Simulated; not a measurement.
# Mn4Sn4Ir4, PBE: a self-consistent calculation at fixed positions

Program: an electronic-structure code (development build), plane waves with its own PAW datasets. The cell is strained, with displaced atoms. It was generated, and needn't be a real material.

## Input

Lengths are in Å, energies in eV and positions fractional. Keys for the starting density, mixing and convergence are left out.

```yaml
crystal:
  lattice:
    - [-3.063716, 3.102237, 6.277141]
    - [3.139807, -3.064582, 6.296359]
    - [3.114067, 3.095715, 0.028436]
  atoms:
    - { symbol: Mn, position: [0.979816, 0.966553, 0.026804] }
    - { symbol: Mn, position: [0.022367, 0.507183, 0.515746] }
    - { symbol: Mn, position: [0.506235, 0.98039, 0.499456] }
    - { symbol: Mn, position: [0.528139, 0.48871, 0.972263] }
    - { symbol: Sn, position: [0.152434, 0.128787, 0.50391] }
    - { symbol: Sn, position: [0.085935, 0.610855, 0.994399] }
    - { symbol: Sn, position: [0.631355, 0.142844, 0.958064] }
    - { symbol: Sn, position: [0.628186, 0.634172, 0.444993] }
    - { symbol: Ir, position: [0.2385, 0.254518, 0.956829] }
    - { symbol: Ir, position: [0.251182, 0.759483, 0.483926] }
    - { symbol: Ir, position: [0.753804, 0.239527, 0.507148] }
    - { symbol: Ir, position: [0.751073, 0.75162, 0.024315] }
kpoints:
  mp_grid: { grid: [3, 3, 4], shift: [0.0, 0.0, 0.0] }
magnetization:
  spin_polarized: false
scf:
  occupations: { method: fermi_dirac }
  lower_state_search: "off"
hamiltonian:
  pseudopotentials: { kind: paw }
  xc: pbe
basis:
  ecutwfc: 420
```

## Result

- Free energy: -87420.7957 eV per cell, -7285.0663 eV per atom (its zero depends on the PAW datasets)
- Energy extrapolated to zero smearing: -87420.2670 eV per cell
- Valence electrons: 184
- k-points at the start of the run: 19
- Spin: not polarised

Electrons near each atom are the smooth valence density's integral over a sphere (radii in Å: Mn 1.40, Sn 1.40, Ir 1.40). The spheres may overlap, only waves up to 11 Å⁻¹ are summed, and the values aren't ionic charges.

| Atom | Electrons |
|---|---|
| Mn 1 | 14.20 |
| Mn 2 | 14.44 |
| Mn 3 | 14.29 |
| Mn 4 | 14.20 |
| Sn 5 | 12.60 |
| Sn 6 | 12.79 |
| Sn 7 | 12.67 |
| Sn 8 | 12.68 |
| Ir 9 | 15.95 |
| Ir 10 | 15.70 |
| Ir 11 | 15.85 |
| Ir 12 | 16.06 |

Long-wave Fourier components of the smooth valence density, as the integral over the cell of the density times exp(-iG·r), in electrons:

| h k l | d, Å | Re | Im |
|---|---|---|---|
| 0 1 0 | 7.195 | -0.21 | 2.80 |
| 1 0 0 | 7.166 | 2.22 | 4.39 |
| 1 1 0 | 6.286 | -6.05 | 3.12 |
| 0 0 1 | 4.391 | -0.61 | 1.87 |
| 1 -1 0 | 4.373 | -0.22 | -2.62 |
| 1 2 0 | 3.786 | 5.11 | -2.24 |
| 2 1 0 | 3.773 | -10.5 | 19.2 |
| 0 1 1 | 3.768 | 7.62 | -2.56 |
| 1 0 1 | 3.748 | 7.95 | 6.69 |
| 1 0 -1 | 3.740 | -0.52 | 9.71 |
| 0 1 -1 | 3.728 | -15.8 | 0.72 |
| 1 1 1 | 3.622 | -5.56 | 34.7 |
| 0 2 0 | 3.597 | -3.96 | -28.0 |
| 2 0 0 | 3.583 | -1.91 | -41.5 |

This state isn't known to be the ground state. Spin polarisation was switched off, and a magnetic state may lie much lower.
